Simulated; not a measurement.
# Sr2Se2O6, PBE: a self-consistent calculation at fixed positions

Program: an electronic-structure code (development build), plane waves with its own PAW datasets. The cell is disordered. It was generated, and needn't be a real material.

## Input

Lengths are in Å, energies in eV and positions fractional. Keys for the starting density, mixing and convergence are left out.

```yaml
crystal:
  lattice:
    - [6.139247, 0.067727, -1.235505]
    - [0.810922, 6.023211, -0.670007]
    - [-0.053693, -0.795339, 4.469218]
  atoms:
    - { symbol: Sr, position: [0.997405, 0.141743, 0.737742] }
    - { symbol: Sr, position: [0.521823, 0.96469, 0.163281] }
    - { symbol: Se, position: [0.517606, 0.346197, 0.815234] }
    - { symbol: Se, position: [0.13107, 0.612933, 0.730338] }
    - { symbol: O, position: [0.024255, 0.874736, 0.14535] }
    - { symbol: O, position: [0.188285, 0.294557, 0.350113] }
    - { symbol: O, position: [0.540404, 0.5614, 0.410739] }
    - { symbol: O, position: [0.31873, 0.801071, 0.52694] }
    - { symbol: O, position: [0.782585, 0.777814, 0.716076] }
    - { symbol: O, position: [0.821419, 0.571945, 0.026028] }
kpoints:
  mp_grid: { grid: [3, 3, 4], shift: [0.0, 0.0, 0.0] }
magnetization:
  spin_polarized: false
scf:
  occupations: { method: gaussian, width: 0.0101 }
  lower_state_search: "off"
hamiltonian:
  pseudopotentials: { kind: paw }
  xc: pbe
basis:
  ecutwfc: 420
```

## Result

- Free energy: -21419.0536 eV per cell, -2141.9054 eV per atom (its zero depends on the PAW datasets)
- Energy extrapolated to zero smearing: -21419.0535 eV per cell
- Valence electrons: 88
- k-points at the start of the run: 19
- Spin: not polarised

Electrons near each atom are the smooth valence density's integral over a sphere (radii in Å: Sr 1.40, Se 1.40, O 0.95). The spheres may overlap, only waves up to 11 Å⁻¹ are summed, and the values aren't ionic charges.

| Atom | Electrons |
|---|---|
| Sr 1 | 8.03 |
| Sr 2 | 7.98 |
| Se 3 | 14.73 |
| Se 4 | 14.61 |
| O 5 | 5.37 |
| O 6 | 5.44 |
| O 7 | 5.24 |
| O 8 | 5.36 |
| O 9 | 5.33 |
| O 10 | 5.30 |

Long-wave Fourier components of the smooth valence density, as the integral over the cell of the density times exp(-iG·r), in electrons:

| h k l | d, Å | Re | Im |
|---|---|---|---|
| 1 0 0 | 6.089 | -0.93 | -6.87 |
| 0 1 0 | 5.830 | -11.5 | 7.02 |
| 1 1 0 | 4.465 | 3.65 | 11.7 |
| 0 0 1 | 4.291 | 1.09 | 19.3 |
| 1 -1 0 | 3.996 | 3.87 | -7.66 |
| 0 1 -1 | 3.979 | -0.17 | 10.2 |
| 1 0 -1 | 3.830 | -0.55 | 6.07 |
| 1 1 -1 | 3.758 | 13.5 | -4.31 |
| 1 0 1 | 3.255 | 1.66 | 14.3 |
| 0 1 1 | 3.097 | 2.42 | -16.2 |
| 2 0 0 | 3.044 | 14.3 | -12.3 |
| 1 -1 1 | 3.023 | 4.33 | -15.3 |
| 0 2 0 | 2.915 | -4.45 | 1.53 |
| 1 -1 -1 | 2.835 | -3.97 | -8.56 |

This state isn't known to be the ground state.
